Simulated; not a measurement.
# Os2Ga4, PBE: a self-consistent calculation at fixed positions

Program: an electronic-structure code (development build), plane waves with its own PAW datasets. The cell is a crystal's, with a point defect. It was generated, and needn't be a real material.

## Input

Lengths are in Å, energies in eV and positions fractional. Keys for the starting density, mixing and convergence are left out.

```yaml
crystal:
  lattice:
    - [-0.016792, 4.64684, -0.00422]
    - [0.023292, -2.327314, 4.317332]
    - [4.05234, 2.308821, 0.011926]
  atoms:
    - { symbol: Os, position: [0.999774, 0.000435, 0.98382] }
    - { symbol: Ga, position: [0.233069, 0.482196, 0.501569] }
    - { symbol: Os, position: [0.661081, 0.023082, 0.668044] }
    - { symbol: Ga, position: [0.335975, 0.992412, 0.344693] }
    - { symbol: Ga, position: [0.549217, 0.457438, 0.837191] }
    - { symbol: Ga, position: [0.90875, 0.47123, 0.174078] }
kpoints:
  mp_grid: { grid: [5, 4, 5], shift: [0.5, 0.0, 0.0] }
magnetization:
  spin_polarized: false
scf:
  occupations: { method: fermi_dirac }
  lower_state_search: "off"
hamiltonian:
  pseudopotentials: { kind: paw }
  xc: pbe
basis:
  ecutwfc: 420
```

## Result

- Free energy: -37898.1521 eV per cell, -6316.3587 eV per atom (its zero depends on the PAW datasets)
- Energy extrapolated to zero smearing: -37898.1035 eV per cell
- Valence electrons: 84
- k-points at the start of the run: 51
- Spin: not polarised

Electrons near each atom are the smooth valence density's integral over a sphere (radii in Å: Os 1.40, Ga 1.40). The spheres may overlap, only waves up to 11 Å⁻¹ are summed, and the values aren't ionic charges.

| Atom | Electrons |
|---|---|
| Os 1 | 15.19 |
| Ga 2 | 12.58 |
| Os 3 | 15.19 |
| Ga 4 | 12.60 |
| Ga 5 | 12.85 |
| Ga 6 | 12.55 |

Long-wave Fourier components of the smooth valence density, as its integral over the cell times exp(-iG·r), in electrons:

| h k l | d, Å | Re | Im |
|---|---|---|---|
| 0 1 0 | 4.315 | 3.21 | -7.23 |
| 0 0 1 | 4.061 | -0.20 | 2.44 |
| 1 -1 0 | 3.670 | -2.53 | 0.73 |
| 1 0 0 | 3.656 | -0.10 | -0.84 |
| 1 0 1 | 3.647 | 1.54 | -0.94 |
| 1 -1 1 | 3.642 | 4.52 | 1.00 |
| 0 1 1 | 2.967 | 2.03 | 0.98 |
| 0 1 -1 | 2.947 | -2.27 | -2.19 |
| 1 -2 0 | 2.350 | -1.48 | -2.14 |
| 1 1 1 | 2.342 | -2.42 | 3.71 |
| 1 1 0 | 2.339 | 0.70 | 1.10 |
| 1 -2 1 | 2.337 | 0.94 | 1.97 |
| 2 -1 1 | 2.323 | -2.33 | 0.13 |
| 1 -1 -1 | 2.268 | 19.3 | -22.2 |

This state isn't known to be the ground state.
